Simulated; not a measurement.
# LaGe3Fe, a composed functional: a self-consistent calculation at fixed positions

Program: an electronic-structure code (development build), plane waves with its own PAW datasets. The cell is a crystal's, with a point defect. It was generated, and needn't be a real material.

## Input

Lengths are in Å, energies in eV and positions fractional. Keys for the starting density, mixing and convergence are left out.

```yaml
crystal:
  lattice:
    - [0.068327, 4.456777, 0.073674]
    - [4.256055, 0.068327, -0.019972]
    - [2.185, 2.178411, -4.946594]
  atoms:
    - { symbol: La, position: [0.995909, 0.998159, 0.025401] }
    - { symbol: Ge, position: [0.736353, 0.654132, 0.646244] }
    - { symbol: Ge, position: [0.382697, 0.422481, 0.111336] }
    - { symbol: Ge, position: [0.68178, 0.271983, 0.49998] }
    - { symbol: Fe, position: [0.229192, 0.677068, 0.477678] }
kpoints:
  mp_grid: { grid: [5, 5, 4], shift: [0.5, 0.5, 0.5] }
magnetization:
  spin_polarized: false
scf:
  occupations: { method: fermi_dirac }
  lower_state_search: "off"
hamiltonian:
  pseudopotentials: { kind: paw }
  xc: { exchange: { rpw86: 0.23, b88: 0.77 }, correlation: pbesol }
basis:
  ecutwfc: 420
```

## Result

- Free energy: -23735.7603 eV per cell, -4747.1521 eV per atom (its zero depends on the PAW datasets)
- Energy extrapolated to zero smearing: -23735.6807 eV per cell
- Valence electrons: 69
- k-points at the start of the run: 50
- Spin: not polarised

Electrons near each atom are the smooth valence density's integral over a sphere (radii in Å: La 1.40, Ge 1.40, Fe 1.40). The spheres may overlap, only waves up to 11 Å⁻¹ are summed, and the values aren't ionic charges.

| Atom | Electrons |
|---|---|
| La 1 | 8.34 |
| Ge 2 | 13.85 |
| Ge 3 | 13.12 |
| Ge 4 | 13.26 |
| Fe 5 | 15.96 |

Long-wave Fourier components of the smooth valence density, as its integral over the cell times exp(-iG·r), in electrons:

| h k l | d, Å | Re | Im |
|---|---|---|---|
| 0 0 1 | 4.971 | -16.8 | -1.39 |
| 1 0 0 | 4.116 | -6.00 | 0.80 |
| 1 0 1 | 4.014 | -12.4 | -6.19 |
| 0 1 1 | 3.926 | 0.47 | -8.96 |
| 0 1 0 | 3.897 | -17.5 | 4.77 |
| 1 1 1 | 3.126 | 4.22 | -8.61 |
| 1 -1 0 | 3.029 | 2.77 | -3.89 |
| 1 0 -1 | 2.703 | 13.5 | -10.8 |
| 1 1 0 | 2.666 | 16.7 | 11.5 |
| 0 1 2 | 2.627 | -2.45 | 8.02 |
| 1 1 2 | 2.627 | 23.4 | 16.5 |
| 1 -1 -1 | 2.622 | 16.9 | 4.36 |
| 1 0 2 | 2.617 | 5.17 | 1.42 |
| 0 1 -1 | 2.602 | 13.0 | -9.29 |

This state isn't known to be the ground state.
